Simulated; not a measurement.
# Gd2O2, a composed functional: a self-consistent calculation at fixed positions

Program: an electronic-structure code (development build), plane waves with its own PAW datasets. The cell is strained, with displaced atoms. It was generated, and needn't be a real material.

## Input

Lengths are in Å, energies in eV and positions fractional. Keys for the starting density, mixing and convergence are left out.

```yaml
crystal:
  lattice:
    - [-2.838495, 5.430382, 2.796765]
    - [2.772517, -0.042503, 2.815794]
    - [2.702119, 2.633055, 0.027895]
  atoms:
    - { symbol: Gd, position: [0.998526, 0.987787, 0.008213] }
    - { symbol: Gd, position: [0.513116, 0.498542, 0.966135] }
    - { symbol: O, position: [0.130103, 0.334926, 0.309679] }
    - { symbol: O, position: [0.609097, 0.894867, 0.242592] }
kpoints:
  mp_grid: { grid: [3, 5, 6], shift: [0.0, 0.5, 0.0] }
magnetization:
  spin_polarized: false
scf:
  occupations: { method: fermi_dirac }
  lower_state_search: standard
hamiltonian:
  pseudopotentials: { kind: paw }
  xc: { exchange: r2scan, correlation: pbe }
basis:
  ecutwfc: 500
```

## Result

- Free energy: -19818.2536 eV per cell, -4954.5634 eV per atom (its zero depends on the PAW datasets)
- Energy extrapolated to zero smearing: -19818.2370 eV per cell
- Valence electrons: 48
- k-points at the start of the run: 46
- Spin: not polarised

Electrons near each atom are the smooth valence density's integral over a sphere (radii in Å: Gd 1.40, O 0.95). The spheres may overlap, only waves up to 11 Å⁻¹ are summed, and the values aren't ionic charges.

| Atom | Electrons |
|---|---|
| Gd 1 | 15.91 |
| Gd 2 | 15.94 |
| O 3 | 5.69 |
| O 4 | 5.71 |

Long-wave Fourier components of the smooth valence density, as its integral over the cell times exp(-iG·r), in electrons:

| h k l | d, Å | Re | Im |
|---|---|---|---|
| 1 0 0 | 6.404 | -0.46 | 0.88 |
| 0 1 0 | 3.373 | 1.35 | -0.41 |
| 0 1 1 | 3.295 | 0.42 | -2.12 |
| 1 -1 0 | 3.216 | 22.6 | 7.51 |
| 1 0 1 | 3.213 | -1.56 | 0.17 |
| 2 0 0 | 3.202 | 22.9 | -11.1 |
| 1 1 1 | 3.148 | 22.6 | 11.3 |
| 0 0 1 | 3.106 | 20.0 | -7.35 |
| 1 1 0 | 2.797 | 11.3 | -0.70 |
| 1 -1 -1 | 2.752 | 10.7 | -4.23 |
| 2 0 1 | 2.683 | 11.3 | 0.89 |
| 2 -1 0 | 2.546 | 1.97 | -0.76 |
| 2 1 1 | 2.512 | 0.85 | -1.00 |
| 1 0 -1 | 2.507 | -0.58 | 3.81 |

This state isn't known to be the ground state.
